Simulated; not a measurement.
# Zn2Ti4O8, LDA: a self-consistent calculation at fixed positions

Program: an electronic-structure code (development build), plane waves with its own PAW datasets. The cell is a known structure type with other elements put in, at an estimated volume. It was generated, and needn't be a real material.

## Input

Lengths are in Å, energies in eV and positions fractional. Keys for the starting density, mixing and convergence are left out.

```yaml
crystal:
  lattice:
    - [0.0, 4.30961896, 4.30961896]
    - [4.30961896, 0.0, 4.30961896]
    - [4.30961896, 4.30961896, 0.0]
  atoms:
    - { symbol: Zn, position: [0.125, 0.125, 0.125] }
    - { symbol: Zn, position: [0.875, 0.875, 0.875] }
    - { symbol: Ti, position: [0.5, 0.5, 0.5] }
    - { symbol: Ti, position: [0.0, 0.5, 0.5] }
    - { symbol: Ti, position: [0.5, 0.5, 0.0] }
    - { symbol: Ti, position: [0.5, 0.0, 0.5] }
    - { symbol: O, position: [0.2619, 0.2619, 0.2619] }
    - { symbol: O, position: [0.2857, 0.7381, 0.7381] }
    - { symbol: O, position: [0.2619, 0.2619, 0.7143] }
    - { symbol: O, position: [0.7381, 0.2857, 0.7381] }
    - { symbol: O, position: [0.7143, 0.2619, 0.2619] }
    - { symbol: O, position: [0.7381, 0.7381, 0.7381] }
    - { symbol: O, position: [0.2619, 0.7143, 0.2619] }
    - { symbol: O, position: [0.7381, 0.7381, 0.2857] }
kpoints:
  mp_grid: { grid: [4, 4, 4], shift: [0.0, 0.0, 0.0] }
magnetization:
  spin_polarized: false
scf:
  occupations: { method: fermi_dirac }
  lower_state_search: "off"
hamiltonian:
  pseudopotentials: { kind: paw }
  xc: lda
basis:
  ecutwfc: 420
```

## Result

- Free energy: -20751.3441 eV per cell, -1482.2389 eV per atom (its zero depends on the PAW datasets)
- Energy extrapolated to zero smearing: -20751.2043 eV per cell
- Valence electrons: 120
- k-points at the start of the run: 8
- Spin: not polarised

Electrons near each atom are the smooth valence density's integral over a sphere (radii in Å: Zn 1.40, Ti 1.40, O 0.95). The spheres may overlap, only waves up to 11 Å⁻¹ are summed, and the values aren't ionic charges.

| Atom | Electrons |
|---|---|
| Zn 1 | 11.50 |
| Zn 2 | 11.50 |
| Ti 3 | 11.51 |
| Ti 4 | 11.51 |
| Ti 5 | 11.51 |
| Ti 6 | 11.51 |
| O 7 | 5.69 |
| O 8 | 5.69 |
| O 9 | 5.69 |
| O 10 | 5.69 |
| O 11 | 5.69 |
| O 12 | 5.69 |
| O 13 | 5.69 |
| O 14 | 5.69 |

Long-wave Fourier components of the smooth valence density, as its integral over the cell times exp(-iG·r), in electrons:

| h k l | d, Å | Re | Im |
|---|---|---|---|
| 0 0 1 | 4.976 | -9.64 | 0.00 |
| 0 1 0 | 4.976 | -9.64 | 0.00 |
| 1 0 0 | 4.976 | -9.64 | 0.00 |
| 1 1 1 | 4.976 | 9.64 | 0.00 |
| 0 1 -1 | 3.047 | 17.7 | 0.00 |
| 1 0 -1 | 3.047 | 17.7 | 0.00 |
| 1 1 2 | 3.047 | -17.7 | 0.00 |
| 1 2 1 | 3.047 | -17.7 | 0.00 |
| 1 -1 0 | 3.047 | 17.7 | 0.00 |
| 2 1 1 | 3.047 | -17.7 | 0.00 |
| 0 1 2 | 2.599 | -22.6 | 0.00 |
| 0 2 1 | 2.599 | -22.6 | 0.00 |
| 1 0 2 | 2.599 | -22.6 | 0.00 |
| 1 1 -1 | 2.599 | 22.6 | 0.00 |

This state isn't known to be the ground state.
